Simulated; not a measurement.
# Ba2B2O6Mg, r2SCAN: a self-consistent calculation at fixed positions

Program: an electronic-structure code (development build), plane waves with its own PAW datasets. The cell matches entry 1510685 of the Crystallography Open Database, at 0.975 times its volume per atom.

## Input

Lengths are in Å, energies in eV and positions fractional. Keys for the starting density, mixing and convergence are left out.

```yaml
crystal:
  lattice:
    - [2.649136, 4.588434, 0.0]
    - [-2.649136, 4.588434, 0.0]
    - [0.0, -3.058956, 5.460571]
  atoms:
    - { symbol: Ba, position: [0.22414, 0.22414, 0.67242] }
    - { symbol: Ba, position: [0.77586, 0.77586, 0.32758] }
    - { symbol: B, position: [0.4099, 0.4099, 0.2297] }
    - { symbol: B, position: [0.5901, 0.5901, 0.7703] }
    - { symbol: O, position: [0.2606, 0.7083, 0.2295] }
    - { symbol: O, position: [0.2606, 0.2606, 0.2295] }
    - { symbol: O, position: [0.7083, 0.2606, 0.2295] }
    - { symbol: O, position: [0.7394, 0.2917, 0.7705] }
    - { symbol: O, position: [0.2917, 0.7394, 0.7705] }
    - { symbol: O, position: [0.7394, 0.7394, 0.7705] }
    - { symbol: Mg, position: [0.0, 0.0, 0.0] }
kpoints:
  mp_grid: { grid: [4, 4, 4], shift: [0.0, 0.0, 0.0] }
magnetization:
  spin_polarized: false
scf:
  occupations: { method: fermi_dirac }
  lower_state_search: "off"
hamiltonian:
  pseudopotentials: { kind: paw }
  xc: r2scan
basis:
  ecutwfc: 500
```

## Result

- Free energy: -17597.4277 eV per cell, -1599.7662 eV per atom (its zero depends on the PAW datasets)
- Energy extrapolated to zero smearing: -17597.4277 eV per cell
- Valence electrons: 72
- k-points at the start of the run: 13
- Spin: not polarised

Electrons near each atom are the smooth valence density's integral over a sphere (radii in Å: Ba 1.40, B 1.15, O 0.95, Mg 1.40). The spheres may overlap, only waves up to 11 Å⁻¹ are summed, and the values aren't ionic charges.

| Atom | Electrons |
|---|---|
| Ba 1 | 7.43 |
| Ba 2 | 7.43 |
| B 3 | 5.50 |
| B 4 | 5.50 |
| O 5 | 5.93 |
| O 6 | 5.93 |
| O 7 | 5.93 |
| O 8 | 5.93 |
| O 9 | 5.93 |
| O 10 | 5.93 |
| Mg 11 | 9.50 |

Long-wave Fourier components of the smooth valence density, as the integral over the cell of the density times exp(-iG·r), in electrons:

| h k l | d, Å | Re | Im |
|---|---|---|---|
| 0 0 1 | 5.461 | 7.09 | 0.00 |
| 0 1 0 | 4.418 | 2.72 | 0.00 |
| 1 0 0 | 4.418 | 2.72 | 0.00 |
| 1 1 -1 | 4.418 | 2.72 | 0.00 |
| 1 1 0 | 4.003 | 9.59 | 0.00 |
| 0 1 -1 | 4.003 | 9.59 | 0.00 |
| 1 0 -1 | 4.003 | 9.59 | 0.00 |
| 0 1 1 | 3.055 | 1.37 | 0.00 |
| 1 0 1 | 3.055 | 1.37 | 0.00 |
| 1 1 -2 | 3.055 | 1.37 | 0.00 |
| 0 0 2 | 2.730 | -23.4 | 0.00 |
| 1 1 1 | 2.666 | 17.9 | 0.00 |
| 0 1 -2 | 2.666 | 17.9 | 0.00 |
| 1 0 -2 | 2.666 | 17.9 | 0.00 |

This state isn't known to be the ground state.
